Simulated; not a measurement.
# TaCuN2, ωPBEh: a self-consistent calculation at fixed positions

Program: an electronic-structure code (development build), plane waves with its own PAW datasets. The cell is strained, with displaced atoms. It was generated, and needn't be a real material.

## Input

Lengths are in Å, energies in eV and positions fractional. Keys for the starting density, mixing and convergence are left out.

```yaml
crystal:
  lattice:
    - [3.163262, -0.017378, -0.020402]
    - [-1.59668, 2.824786, -0.020808]
    - [-0.027782, -1.943761, 5.995788]
  atoms:
    - { symbol: Ta, position: [0.513028, 0.992918, 0.485808] }
    - { symbol: Cu, position: [0.03351, 0.053145, 0.005179], spin: 1.0 }
    - { symbol: "N", position: [0.15269, 0.309071, 0.339038] }
    - { symbol: "N", position: [0.860127, 0.709963, 0.636123] }
kpoints:
  mp_grid: { grid: [4, 4, 2], shift: [0, 0, 0] }
magnetization:
  spin_polarized: true
scf:
  occupations: { method: fermi_dirac, width: 0.0602 }
hamiltonian:
  pseudopotentials: { kind: paw }
  xc: wpbeh
basis:
  ecutwfc: 420
```

## Result

The hybrid ran on the mesh above. Its free energy and density were then corrected to a 7×7×3 mesh, by adding the change that a PBE run showed between the two meshes.

- Free energy: -17316.3341 eV per cell, -4329.0835 eV per atom (its zero depends on the PAW datasets)
- Valence electrons: 42
- k-points at the start of the run: 20
- Spin: collinear, with every site's spin moment under 0.01 μB

Electrons near each atom are the smooth valence density's integral over a sphere (radii in Å: Ta 1.40, Cu 1.40, N 1.02). The spheres may overlap, only waves up to 11 Å⁻¹ are summed, and the values aren't ionic charges.

| Atom | Electrons |
|---|---|
| Ta 1 | 11.89 |
| Cu 2 | 18.37 |
| N 3 | 5.21 |
| N 4 | 5.12 |

Long-wave Fourier components of the smooth valence density, as its integral over the cell times exp(-iG·r), in electrons:

| h k l | d, Å | Re | Im |
|---|---|---|---|
| 0 0 1 | 5.974 | 1.61 | -1.92 |
| 0 0 2 | 2.987 | 18.8 | -0.14 |
| 0 1 -1 | 2.791 | 13.8 | -4.80 |
| 1 -1 0 | 2.738 | 11.9 | 2.54 |
| 1 0 0 | 2.704 | 11.8 | -2.60 |
| 0 1 0 | 2.669 | 16.5 | -4.16 |
| 1 -1 1 | 2.647 | 21.2 | 1.22 |
| 1 0 -1 | 2.641 | 20.6 | -3.55 |
| 0 1 -2 | 2.408 | 12.8 | -3.09 |
| 1 -1 -1 | 2.357 | 11.8 | 1.32 |
| 1 0 1 | 2.318 | 11.6 | -3.25 |
| 1 0 -2 | 2.203 | 3.54 | 0.22 |
| 1 -1 2 | 2.192 | 3.44 | -0.35 |
| 0 1 1 | 2.191 | 4.62 | -4.99 |

This state isn't known to be the ground state.
